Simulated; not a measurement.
# Hf2Zn4, a composed functional: a self-consistent calculation at fixed positions

Program: an electronic-structure code (development build), plane waves with its own PAW datasets. The cell is disordered. It was generated, and needn't be a real material.

## Input

Lengths are in Å, energies in eV and positions fractional. Keys for the starting density, mixing and convergence are left out.

```yaml
crystal:
  lattice:
    - [4.538714, 0.951812, 1.049089]
    - [-0.365878, 4.893468, -0.207462]
    - [0.626905, 0.067505, 5.062671]
  atoms:
    - { symbol: Hf, position: [0.390409, 0.990013, 0.652404] }
    - { symbol: Hf, position: [0.798416, 0.549804, 0.804385] }
    - { symbol: Zn, position: [0.166393, 0.379761, 0.093177] }
    - { symbol: Zn, position: [0.394327, 0.48144, 0.457852] }
    - { symbol: Zn, position: [0.61729, 0.107131, 0.099457] }
    - { symbol: Zn, position: [0.050906, 0.871858, 0.176205] }
kpoints:
  mp_grid: { grid: [4, 4, 4], shift: [0.0, 0.5, 0.0] }
magnetization:
  spin_polarized: false
scf:
  occupations: { method: fermi_dirac, width: 0.0183 }
  lower_state_search: "off"
hamiltonian:
  pseudopotentials: { kind: paw }
  xc: { exchange: r2scan, correlation: pbe }
basis:
  ecutwfc: 500
```

## Result

- Free energy: -44760.1944 eV per cell, -7460.0324 eV per atom (its zero depends on the PAW datasets)
- Energy extrapolated to zero smearing: -44760.1919 eV per cell
- Valence electrons: 100
- k-points at the start of the run: 32
- Spin: not polarised

Electrons near each atom are the smooth valence density's integral over a sphere (radii in Å: Hf 1.40, Zn 1.40). The spheres may overlap, only waves up to 11 Å⁻¹ are summed, and the values aren't ionic charges.

| Atom | Electrons |
|---|---|
| Hf 1 | 23.92 |
| Hf 2 | 23.79 |
| Zn 3 | 11.56 |
| Zn 4 | 11.60 |
| Zn 5 | 11.66 |
| Zn 6 | 11.39 |

Long-wave Fourier components of the smooth valence density, as its integral over the cell times exp(-iG·r), in electrons:

| h k l | d, Å | Re | Im |
|---|---|---|---|
| 0 1 0 | 4.859 | -1.47 | 0.84 |
| 0 0 1 | 4.783 | 6.35 | 14.7 |
| 1 0 0 | 4.429 | -10.8 | -4.54 |
| 1 0 1 | 4.016 | 8.04 | 4.81 |
| 0 1 -1 | 3.561 | 2.64 | 0.68 |
| 1 1 0 | 3.529 | -20.6 | -6.04 |
| 0 1 1 | 3.275 | -12.2 | -9.63 |
| 1 1 1 | 3.186 | 29.0 | -16.6 |
| 1 -1 0 | 3.066 | -9.69 | -22.2 |
| 1 -1 1 | 3.013 | 21.2 | -13.0 |
| 1 0 -1 | 2.802 | 27.6 | 23.3 |
| 1 1 -1 | 2.587 | -36.8 | 26.7 |
| 1 0 2 | 2.496 | -28.1 | -4.64 |
| 0 2 0 | 2.430 | 35.3 | 2.48 |

This state isn't known to be the ground state.
